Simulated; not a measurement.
# SrNiCl6, a composed functional: a self-consistent calculation at fixed positions

Program: an electronic-structure code (development build), plane waves with its own PAW datasets. The cell is a known structure type with other elements put in, at an estimated volume. It was generated, and needn't be a real material.

## Input

Lengths are in Å, energies in eV and positions fractional. Keys for the starting density, mixing and convergence are left out.

```yaml
crystal:
  lattice:
    - [4.317589, 2.492764, 2.708313]
    - [-4.317589, 2.492764, 2.708313]
    - [0.0, -4.985527, 2.708313]
  atoms:
    - { symbol: Sr, position: [0.5, 0.5, 0.5] }
    - { symbol: Ni, position: [0.0, 0.0, 0.0] }
    - { symbol: Cl, position: [0.276, 0.916, 0.276] }
    - { symbol: Cl, position: [0.276, 0.276, 0.916] }
    - { symbol: Cl, position: [0.916, 0.276, 0.276] }
    - { symbol: Cl, position: [0.724, 0.084, 0.724] }
    - { symbol: Cl, position: [0.084, 0.724, 0.724] }
    - { symbol: Cl, position: [0.724, 0.724, 0.084] }
kpoints:
  mp_grid: { grid: [3, 3, 3], shift: [0.0, 0.0, 0.0] }
magnetization:
  spin_polarized: false
scf:
  occupations: { method: fermi_dirac, width: 0.05 }
  lower_state_search: "off"
hamiltonian:
  pseudopotentials: { kind: paw }
  xc: { exchange: r2scan, correlation: pbe }
basis:
  ecutwfc: 500
```

## Result

- Free energy: -15911.6708 eV per cell, -1988.9588 eV per atom (its zero depends on the PAW datasets)
- Energy extrapolated to zero smearing: -15911.6649 eV per cell
- Valence electrons: 70
- k-points at the start of the run: 6
- Spin: not polarised

Electrons near each atom are the smooth valence density's integral over a sphere (radii in Å: Sr 1.40, Ni 1.38, Cl 1.28). The spheres may overlap, only waves up to 11 Å⁻¹ are summed, and the values aren't ionic charges.

| Atom | Electrons |
|---|---|
| Sr 1 | 7.85 |
| Ni 2 | 18.15 |
| Cl 3 | 6.25 |
| Cl 4 | 6.25 |
| Cl 5 | 6.25 |
| Cl 6 | 6.25 |
| Cl 7 | 6.25 |
| Cl 8 | 6.25 |

Long-wave Fourier components of the smooth valence density, as its integral over the cell times exp(-iG·r), in electrons:

| h k l | d, Å | Re | Im |
|---|---|---|---|
| 0 0 1 | 5.502 | 15.1 | 0.00 |
| 0 1 0 | 5.502 | 15.1 | 0.00 |
| 1 0 0 | 5.502 | 15.1 | 0.00 |
| 0 1 -1 | 4.318 | 18.7 | 0.00 |
| 1 0 -1 | 4.318 | 18.7 | 0.00 |
| 1 -1 0 | 4.318 | 18.7 | 0.00 |
| 0 1 1 | 3.570 | 17.6 | 0.00 |
| 1 0 1 | 3.570 | 17.6 | 0.00 |
| 1 1 0 | 3.570 | 17.6 | 0.00 |
| 1 1 -1 | 3.397 | 17.4 | 0.00 |
| 1 -1 1 | 3.397 | 17.4 | 0.00 |
| 1 -1 -1 | 3.397 | 17.4 | 0.00 |
| 0 0 2 | 2.751 | 8.34 | 0.00 |
| 0 2 0 | 2.751 | 8.34 | 0.00 |

This state isn't known to be the ground state.
